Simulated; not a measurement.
# Ge2Hf2Tl2, PBE0: a self-consistent calculation at fixed positions

Program: an electronic-structure code (development build), plane waves with its own PAW datasets. The cell is a known structure type with other elements put in, at an estimated volume. It was generated, and needn't be a real material.

## Input

Lengths are in Å, energies in eV and positions fractional. Keys for the starting density, mixing and convergence are left out.

```yaml
crystal:
  lattice:
    - [3.768804, 0.0, 0.0]
    - [0.0, 3.768804, 0.0]
    - [0.0, 0.0, 8.289281]
  atoms:
    - { symbol: Ge, position: [0.0, 0.0, 0.0] }
    - { symbol: Ge, position: [0.5, 0.5, 0.0] }
    - { symbol: Hf, position: [0.0, 0.5, 0.275] }
    - { symbol: Hf, position: [0.5, 0.0, 0.725] }
    - { symbol: Tl, position: [0.0, 0.5, 0.617] }
    - { symbol: Tl, position: [0.5, 0.0, 0.383] }
kpoints:
  mp_grid: { grid: [3, 3, 1], shift: [0, 0, 0] }
magnetization:
  spin_polarized: false
scf:
  occupations: { method: cold, width: 0.192 }
hamiltonian:
  pseudopotentials: { kind: paw }
  xc: pbe0
basis:
  ecutwfc: 420
```

## Result

The hybrid ran on the mesh above. Its free energy and density were then corrected to a 5×5×2 mesh, by adding the change that a PBE run showed between the two meshes.

- Free energy: -62917.6653 eV per cell, -10486.2775 eV per atom (its zero depends on the PAW datasets)
- Valence electrons: 106
- k-points at the start of the run: 3
- Spin: not polarised

Electrons near each atom are the smooth valence density's integral over a sphere (radii in Å: Ge 1.40, Hf 1.40, Tl 1.40). The spheres may overlap, only waves up to 11 Å⁻¹ are summed, and the values aren't ionic charges.

| Atom | Electrons |
|---|---|
| Ge 1 | 13.06 |
| Ge 2 | 13.06 |
| Hf 3 | 24.04 |
| Hf 4 | 24.04 |
| Tl 5 | 11.69 |
| Tl 6 | 11.69 |

Long-wave Fourier components of the smooth valence density, as its integral over the cell times exp(-iG·r), in electrons:

| h k l | d, Å | Re | Im |
|---|---|---|---|
| 0 0 1 | 8.289 | 1.21 | 0.00 |
| 0 0 2 | 4.145 | -14.9 | 0.00 |
| 0 1 1 | 3.431 | 0.00 | 26.5 |
| 0 1 -1 | 3.431 | 0.00 | -26.5 |
| 1 0 1 | 3.431 | 0.00 | -26.5 |
| 1 0 -1 | 3.431 | 0.00 | 26.5 |
| 0 1 2 | 2.788 | 0.00 | 2.48 |
| 0 1 -2 | 2.788 | 0.00 | -2.48 |
| 1 0 2 | 2.788 | 0.00 | -2.48 |
| 1 0 -2 | 2.788 | 0.00 | 2.48 |
| 0 0 3 | 2.763 | 40.5 | 0.00 |
| 1 1 0 | 2.665 | -25.7 | 0.00 |
| 1 -1 0 | 2.665 | -25.7 | 0.00 |
| 1 1 1 | 2.537 | 30.4 | 0.00 |

This state isn't known to be the ground state.
